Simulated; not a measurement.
# Cd2Au2, a composed functional: a self-consistent calculation at fixed positions

Program: an electronic-structure code (development build), plane waves with its own PAW datasets. The cell is disordered. It was generated, and needn't be a real material.

## Input

Lengths are in Å, energies in eV and positions fractional. Keys for the starting density, mixing and convergence are left out.

```yaml
crystal:
  lattice:
    - [4.175818, -0.812587, -1.062427]
    - [-0.275183, 4.470278, -0.278216]
    - [0.267429, 0.342888, 3.998261]
  atoms:
    - { symbol: Cd, position: [0.120544, 0.206182, 0.776019] }
    - { symbol: Cd, position: [0.145284, 0.79296, 0.288194] }
    - { symbol: Au, position: [0.567861, 0.738476, 0.857731] }
    - { symbol: Au, position: [0.697274, 0.261139, 0.207228] }
kpoints:
  mp_grid: { grid: [4, 4, 5], shift: [0.5, 0.0, 0.5] }
magnetization:
  spin_polarized: false
scf:
  occupations: { method: fermi_dirac }
  lower_state_search: "off"
hamiltonian:
  pseudopotentials: { kind: paw }
  xc:
    exchange: { pbe: { weight: 1.0, kappa: 1.028, mu: 0.221 } }
    correlation: lyp
basis:
  ecutwfc: 420
```

## Result

- Free energy: -42797.9089 eV per cell, -10699.4772 eV per atom (its zero depends on the PAW datasets)
- Energy extrapolated to zero smearing: -42797.8856 eV per cell
- Valence electrons: 78
- k-points at the start of the run: 40
- Spin: not polarised

Electrons near each atom are the smooth valence density's integral over a sphere (radii in Å: Cd 1.40, Au 1.40). The spheres may overlap, only waves up to 11 Å⁻¹ are summed, and the values aren't ionic charges.

| Atom | Electrons |
|---|---|
| Cd 1 | 18.95 |
| Cd 2 | 18.95 |
| Au 3 | 18.03 |
| Au 4 | 18.03 |

Long-wave Fourier components of the smooth valence density, as its integral over the cell times exp(-iG·r), in electrons:

| h k l | d, Å | Re | Im |
|---|---|---|---|
| 0 1 0 | 4.368 | 6.62 | 0.02 |
| 1 0 0 | 4.188 | 3.30 | -3.74 |
| 0 0 1 | 3.945 | 11.5 | -2.38 |
| 1 -1 0 | 3.442 | -1.99 | 2.17 |
| 1 0 -1 | 3.198 | -14.5 | 10.6 |
| 0 1 -1 | 2.966 | -5.97 | -1.22 |
| 0 1 1 | 2.890 | 4.04 | -0.73 |
| 1 -1 -1 | 2.793 | 32.2 | -23.7 |
| 1 1 0 | 2.727 | 12.5 | -13.7 |
| 1 0 1 | 2.628 | -2.10 | 3.56 |
| 1 -1 1 | 2.431 | -20.8 | 35.4 |
| 1 1 -1 | 2.410 | -26.0 | 19.0 |
| 0 2 0 | 2.184 | -33.5 | -0.13 |
| 1 -2 0 | 2.148 | -1.72 | 2.04 |

This state isn't known to be the ground state.
